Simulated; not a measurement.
# CsCd4As3, PBE: a self-consistent calculation at fixed positions

Program: an electronic-structure code (development build), plane waves with its own PAW datasets. The cell is strained, with displaced atoms. It was generated, and needn't be a real material.

## Input

Lengths are in Å, energies in eV and positions fractional. Keys for the starting density, mixing and convergence are left out.

```yaml
crystal:
  lattice:
    - [4.400323, -0.113523, 0.008194]
    - [-0.113523, 4.473114, -0.025011]
    - [0.019646, -0.059968, 10.759074]
  atoms:
    - { symbol: Cs, position: [0.019402, 0.041706, 0.498435], spin: 0.125 }
    - { symbol: Cd, position: [0.107226, 0.50824, 0.175869], spin: 0.125 }
    - { symbol: Cd, position: [0.488905, 0.978802, 0.181171], spin: 0.125 }
    - { symbol: Cd, position: [0.956767, 0.499476, 0.853896], spin: 0.125 }
    - { symbol: Cd, position: [0.496604, 0.97877, 0.84616], spin: 0.125 }
    - { symbol: As, position: [0.537248, 0.544391, 0.300057], spin: 0.125 }
    - { symbol: As, position: [0.512312, 0.534938, 0.702672], spin: 0.125 }
    - { symbol: As, position: [0.015843, 0.088861, 0.979632], spin: 0.125 }
kpoints:
  mp_grid: { grid: [4, 4, 2], shift: [0.5, 0.5, 0.0] }
magnetization:
  spin_polarized: true
scf:
  occupations: { method: fermi_dirac, width: 0.0862 }
hamiltonian:
  pseudopotentials: { kind: paw }
  xc: pbe
basis:
  ecutwfc: 420
total_charge: -1.0
```

## Result

- Free energy: -53245.6405 eV per cell, -6655.7051 eV per atom (its zero depends on the PAW datasets)
- Energy extrapolated to zero smearing: -53245.5978 eV per cell
- Valence electrons: 135
- k-points at the start of the run: 16
- Spin: collinear, with every site's spin moment under 0.01 μB

Electrons near each atom are the smooth valence density's integral over a sphere (radii in Å: Cs 1.40, Cd 1.40, As 1.40). The spheres may overlap, only waves up to 11 Å⁻¹ are summed, and the values aren't ionic charges.

| Atom | Electrons |
|---|---|
| Cs 1 | 6.72 |
| Cd 2 | 18.98 |
| Cd 3 | 18.94 |
| Cd 4 | 19.01 |
| Cd 5 | 18.92 |
| As 6 | 14.38 |
| As 7 | 14.16 |
| As 8 | 14.32 |

Long-wave Fourier components of the smooth valence density, as its integral over the cell times exp(-iG·r), in electrons:

| h k l | d, Å | Re | Im |
|---|---|---|---|
| 0 0 1 | 10.758 | 36.9 | -1.67 |
| 0 0 2 | 5.379 | -35.1 | 9.59 |
| 0 1 0 | 4.468 | -8.77 | 3.39 |
| 1 0 0 | 4.396 | -11.1 | -5.33 |
| 0 1 -1 | 4.143 | 8.88 | -5.64 |
| 0 1 1 | 4.111 | 13.7 | -3.25 |
| 1 0 1 | 4.074 | 2.36 | -0.81 |
| 1 0 -1 | 4.065 | 24.4 | -7.71 |
| 0 0 3 | 3.586 | -33.1 | 19.4 |
| 0 1 -2 | 3.456 | 26.7 | -15.8 |
| 0 1 2 | 3.419 | 29.4 | -11.0 |
| 1 0 2 | 3.409 | 23.6 | 5.43 |
| 1 0 -2 | 3.398 | 48.1 | -3.57 |
| 1 -1 0 | 3.217 | -19.0 | 14.1 |

This state isn't known to be the ground state.
